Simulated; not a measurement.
# KAg2PS4, a composed functional: a self-consistent calculation at fixed positions

Program: an electronic-structure code (development build), plane waves with its own PAW datasets. The cell is a known structure type with other elements put in, at an estimated volume, with no exact symmetry. It was generated, and needn't be a real material.

## Input

Lengths are in Å, energies in eV and positions fractional. Keys for the starting density, mixing and convergence are left out.

```yaml
crystal:
  lattice:
    - [-3.00617255, 2.93187441, 3.81589342]
    - [3.10712015, -3.33213765, 4.2237133]
    - [3.12107901, 3.44704411, -4.14157491]
  atoms:
    - { symbol: K, position: [0.511172, 0.498685, 0.022879] }
    - { symbol: Ag, position: [0.732355, 0.26035, 0.496726] }
    - { symbol: Ag, position: [0.239366, 0.762322, 0.504858] }
    - { symbol: P, position: [0.023164, 0.029171, 0.015643] }
    - { symbol: S, position: [0.310824, 0.307782, 0.352274] }
    - { symbol: S, position: [0.678333, 0.040326, 0.025811] }
    - { symbol: S, position: [0.951381, 0.945906, 0.625704] }
    - { symbol: S, position: [0.030119, 0.676522, 0.97841] }
kpoints:
  mp_grid: { grid: [4, 4, 4], shift: [0.5, 0.0, 0.5] }
magnetization:
  spin_polarized: false
scf:
  occupations: { method: fermi_dirac }
  lower_state_search: "off"
hamiltonian:
  pseudopotentials: { kind: paw }
  xc: { exchange: r2scan, correlation: pbesol }
basis:
  ecutwfc: 500
```

## Result

- Free energy: -21169.3176 eV per cell, -2646.1647 eV per atom (its zero depends on the PAW datasets)
- Energy extrapolated to zero smearing: -21169.3176 eV per cell
- Valence electrons: 76
- k-points at the start of the run: 32
- Spin: not polarised

Electrons near each atom are the smooth valence density's integral over a sphere (radii in Å: K 1.40, Ag 1.40, P 1.39, S 1.32). The spheres may overlap, only waves up to 11 Å⁻¹ are summed, and the values aren't ionic charges.

| Atom | Electrons |
|---|---|
| K 1 | 7.89 |
| Ag 2 | 18.30 |
| Ag 3 | 18.17 |
| P 4 | 6.25 |
| S 5 | 6.08 |
| S 6 | 5.72 |
| S 7 | 5.70 |
| S 8 | 5.59 |

Long-wave Fourier components of the smooth valence density, as the integral over the cell of the density times exp(-iG·r), in electrons:

| h k l | d, Å | Re | Im |
|---|---|---|---|
| 0 1 -1 | 5.241 | 2.57 | -0.34 |
| 0 1 0 | 4.983 | 1.45 | -0.41 |
| 1 0 -1 | 4.847 | 0.05 | -1.25 |
| 1 0 0 | 4.747 | 0.57 | 0.36 |
| 0 0 1 | 4.533 | -18.8 | -1.60 |
| 1 -1 0 | 4.362 | -18.0 | -5.68 |
| 1 1 -1 | 4.003 | -23.7 | -0.89 |
| 1 -1 1 | 3.176 | 26.3 | 2.57 |
| 1 -1 -1 | 3.112 | 24.8 | 5.13 |
| 0 2 -1 | 3.091 | 32.4 | -11.7 |
| 1 1 -2 | 3.080 | 31.8 | 10.6 |
| 1 1 0 | 2.927 | 30.1 | 7.76 |
| 2 0 -1 | 2.826 | 30.1 | -3.79 |
| 0 1 -2 | 2.775 | -4.99 | 4.88 |

This state isn't known to be the ground state.
